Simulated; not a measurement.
# Sr2H2Ge2Ga2, PBE: a self-consistent calculation at fixed positions

Program: an electronic-structure code (development build), plane waves with its own PAW datasets. The cell is a known structure type with other elements put in, at an estimated volume, with no exact symmetry. It was generated, and needn't be a real material.

## Input

Lengths are in Å, energies in eV and positions fractional. Keys for the starting density, mixing and convergence are left out.

```yaml
crystal:
  lattice:
    - [4.18616037, -0.12517298, -4.87973535]
    - [-2.07176258, 3.61599946, 0.11021989]
    - [4.08955143, 0.11862625, 4.79764891]
  atoms:
    - { symbol: Sr, position: [0.004859, 0.977413, 0.990396] }
    - { symbol: Sr, position: [0.511654, 0.993174, 0.499631] }
    - { symbol: H, position: [0.375397, 0.317431, 0.282106] }
    - { symbol: H, position: [0.880008, 0.353395, 0.79569] }
    - { symbol: Ge, position: [0.456479, 0.666432, 0.877388] }
    - { symbol: Ge, position: [0.947333, 0.684368, 0.375106] }
    - { symbol: Ga, position: [0.060095, 0.364598, 0.61685] }
    - { symbol: Ga, position: [0.539118, 0.298554, 0.105708] }
kpoints:
  mp_grid: { grid: [3, 5, 3], shift: [0.5, 0.0, 0.0] }
magnetization:
  spin_polarized: false
scf:
  occupations: { method: fermi_dirac }
  lower_state_search: "off"
hamiltonian:
  pseudopotentials: { kind: paw }
  xc: pbe
basis:
  ecutwfc: 420
```

## Result

- Free energy: -23279.6349 eV per cell, -2909.9544 eV per atom (its zero depends on the PAW datasets)
- Energy extrapolated to zero smearing: -23279.6341 eV per cell
- Valence electrons: 76
- k-points at the start of the run: 23
- Spin: not polarised

Electrons near each atom are the smooth valence density's integral over a sphere (radii in Å: Sr 1.40, H 0.66, Ge 1.40, Ga 1.40). The spheres may overlap, only waves up to 11 Å⁻¹ are summed, and the values aren't ionic charges.

| Atom | Electrons |
|---|---|
| Sr 1 | 8.14 |
| Sr 2 | 8.11 |
| H 3 | 0.70 |
| H 4 | 0.69 |
| Ge 5 | 13.16 |
| Ge 6 | 13.09 |
| Ga 7 | 12.30 |
| Ga 8 | 12.36 |

Long-wave Fourier components of the smooth valence density, as its integral over the cell times exp(-iG·r), in electrons:

| h k l | d, Å | Re | Im |
|---|---|---|---|
| 0 0 1 | 5.784 | 0.70 | 0.92 |
| 1 0 0 | 5.742 | -0.61 | -0.44 |
| 1 0 -1 | 4.833 | -26.1 | 0.49 |
| 1 -1 0 | 3.900 | -1.07 | -1.40 |
| 0 1 -1 | 3.752 | 2.12 | 1.42 |
| 0 1 0 | 3.611 | -8.92 | 1.86 |
| 1 -1 1 | 3.591 | -11.4 | -2.52 |
| 1 0 1 | 3.589 | -10.3 | -1.01 |
| 1 -1 -1 | 2.965 | 38.6 | 0.01 |
| 1 0 -2 | 2.948 | 0.26 | -0.23 |
| 2 -1 0 | 2.942 | 12.1 | -3.56 |
| 2 0 -1 | 2.931 | -0.26 | 0.93 |
| 0 0 2 | 2.892 | 10.8 | 2.71 |
| 2 0 0 | 2.871 | 38.6 | 0.90 |

This state isn't known to be the ground state.
